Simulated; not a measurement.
# F6RuSn, revPBE with spin-orbit coupling: a self-consistent calculation at fixed positions

Program: an electronic-structure code (development build), plane waves with its own PAW datasets. The cell is a known structure type with other elements put in, at an estimated volume. It was generated, and needn't be a real material.

## Input

Lengths are in Å, energies in eV and positions fractional. Keys for the starting density, mixing and convergence are left out.

```yaml
crystal:
  lattice:
    - [5.223312, 0.0, 0.0]
    - [-2.611656, 4.523523, 0.0]
    - [0.0, -3.015678, 4.655303]
  atoms:
    - { symbol: F, position: [0.421, 0.23, 0.249] }
    - { symbol: F, position: [0.019, 0.44, 0.249] }
    - { symbol: F, position: [0.809, 0.828, 0.249] }
    - { symbol: F, position: [0.579, 0.77, 0.751] }
    - { symbol: F, position: [0.981, 0.56, 0.751] }
    - { symbol: F, position: [0.191, 0.172, 0.751] }
    - { symbol: Ru, position: [0.5, 0.0, 0.5], spin: 2, spin_axis: [1.0, 0.0, 0.0] }
    - { symbol: Sn, position: [0.0, 0.0, 0.0] }
kpoints:
  mp_grid: { grid: [4, 5, 4], shift: [0.5, 0.0, 0.5] }
magnetization:
  noncollinear: true
  spin_orbit: true
scf:
  occupations: { method: fermi_dirac }
hamiltonian:
  pseudopotentials: { kind: paw_fr }
  xc: revpbe
basis:
  ecutwfc: 420
```

## Result

- Free energy: -16774.4870 eV per cell, -2096.8109 eV per atom (its zero depends on the PAW datasets)
- Energy extrapolated to zero smearing: -16774.4489 eV per cell
- Valence electrons: 72
- k-points at the start of the run: 40
- Spin: spinor wavefunctions
- Total spin moment of the cell: about (3.9, -0.2, -0.2) μB

Electrons near each atom are the smooth valence density's integral over a sphere (radii in Å: F 0.96, Ru 1.40, Sn 1.40). The spheres may overlap, only waves up to 11 Å⁻¹ are summed, and the values aren't ionic charges. The spin moments are the program's own, under a smooth weight round each atom that overlaps its neighbours', so an atom can show some of a neighbour's spin and they needn't add up to the total.

| Atom | Electrons | Spin moment (x, y, z), μB |
|---|---|---|
| F 1 | 6.71 | 0.10, -0.01, -0.01 |
| F 2 | 6.71 | 0.10, -0.01, -0.01 |
| F 3 | 6.71 | 0.11, -0.01, -0.01 |
| F 4 | 6.71 | 0.10, -0.01, -0.01 |
| F 5 | 6.71 | 0.10, -0.01, -0.01 |
| F 6 | 6.71 | 0.11, -0.01, -0.01 |
| Ru 7 | 14.22 | 2.92, -0.19, -0.15 |
| Sn 8 | 12.79 | 0.02, 0.00, 0.00 |

Long-wave Fourier components of the smooth valence density, as its integral over the cell times exp(-iG·r), in electrons:

| h k l | d, Å | Re | Im |
|---|---|---|---|
| 0 0 1 | 4.655 | -1.66 | 0.00 |
| 1 0 0 | 4.303 | 4.03 | 0.00 |
| 1 -1 0 | 4.303 | 4.02 | 0.00 |
| 0 1 -1 | 4.303 | 4.04 | 0.00 |
| 0 1 0 | 3.796 | 16.5 | 0.00 |
| 1 0 -1 | 3.796 | 16.5 | 0.00 |
| 1 -1 1 | 3.796 | 16.5 | 0.00 |
| 1 0 1 | 2.764 | 19.8 | 0.00 |
| 1 -1 -1 | 2.764 | 19.8 | 0.00 |
| 0 1 -2 | 2.764 | 19.8 | 0.00 |
| 1 1 -1 | 2.612 | 2.24 | 0.00 |
| 1 -2 1 | 2.612 | 2.25 | 0.00 |
| 2 -1 0 | 2.612 | 2.27 | 0.00 |
| 0 1 1 | 2.377 | -5.50 | 0.00 |

This state isn't known to be the ground state.
